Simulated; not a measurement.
# F6SrBiCs2, PBE: a self-consistent calculation at fixed positions

Program: an electronic-structure code (development build), plane waves with its own PAW datasets. The cell is a known structure type with other elements put in, then strained and with its atoms displaced. It was generated, and needn't be a real material.

## Input

Lengths are in Å, energies in eV and positions fractional. Keys for the starting density, mixing and convergence are left out.

```yaml
crystal:
  lattice:
    - [-0.01519, 4.56508, 4.678603]
    - [4.642511, -0.002467, 4.665881]
    - [4.656355, 4.566201, -0.016311]
  atoms:
    - { symbol: F, position: [0.752323, 0.239292, 0.253571] }
    - { symbol: F, position: [0.24146, 0.778593, 0.227803] }
    - { symbol: F, position: [0.203607, 0.739019, 0.796259] }
    - { symbol: F, position: [0.76451, 0.252627, 0.739976] }
    - { symbol: F, position: [0.206438, 0.231246, 0.80879] }
    - { symbol: F, position: [0.787537, 0.761871, 0.211494] }
    - { symbol: Sr, position: [0.501599, 0.495881, 0.508146] }
    - { symbol: Bi, position: [0.046547, 0.009841, 0.972593] }
    - { symbol: Cs, position: [0.225134, 0.294074, 0.25818] }
    - { symbol: Cs, position: [0.812557, 0.7362, 0.725636] }
kpoints:
  mp_grid: { grid: [4, 4, 4], shift: [0.0, 0.5, 0.5] }
magnetization:
  spin_polarized: false
scf:
  occupations: { method: fermi_dirac }
  lower_state_search: "off"
hamiltonian:
  pseudopotentials: { kind: paw }
  xc: pbe
basis:
  ecutwfc: 420
```

## Result

- Free energy: -32139.2048 eV per cell, -3213.9205 eV per atom (its zero depends on the PAW datasets)
- Energy extrapolated to zero smearing: -32139.1500 eV per cell
- Valence electrons: 85
- k-points at the start of the run: 32
- Spin: not polarised

Electrons near each atom are the smooth valence density's integral over a sphere (radii in Å: F 0.96, Sr 1.40, Bi 1.40, Cs 1.40). The spheres may overlap, only waves up to 11 Å⁻¹ are summed, and the values aren't ionic charges.

| Atom | Electrons |
|---|---|
| F 1 | 6.70 |
| F 2 | 6.75 |
| F 3 | 6.74 |
| F 4 | 6.72 |
| F 5 | 6.89 |
| F 6 | 6.69 |
| Sr 7 | 8.10 |
| Bi 8 | 13.35 |
| Cs 9 | 6.71 |
| Cs 10 | 6.72 |

Long-wave Fourier components of the smooth valence density, as its integral over the cell times exp(-iG·r), in electrons:

| h k l | d, Å | Re | Im |
|---|---|---|---|
| 0 0 1 | 5.363 | 9.14 | 1.78 |
| 1 0 0 | 5.361 | 13.4 | -3.16 |
| 0 1 0 | 5.342 | 4.52 | -0.70 |
| 1 1 1 | 5.338 | 5.07 | -1.75 |
| 1 1 0 | 4.680 | 19.6 | -0.71 |
| 0 1 1 | 4.657 | 19.8 | 2.18 |
| 1 0 1 | 4.567 | 19.9 | -2.83 |
| 1 0 -1 | 3.312 | 10.4 | -10.1 |
| 1 2 1 | 3.291 | 8.98 | -6.52 |
| 0 1 -1 | 3.270 | 9.77 | 1.33 |
| 2 1 1 | 3.267 | 7.91 | -3.37 |
| 1 -1 0 | 3.261 | 8.26 | -3.99 |
| 1 1 2 | 3.260 | 8.80 | -1.97 |
| 1 1 -1 | 2.820 | -0.18 | -3.94 |

This state isn't known to be the ground state.
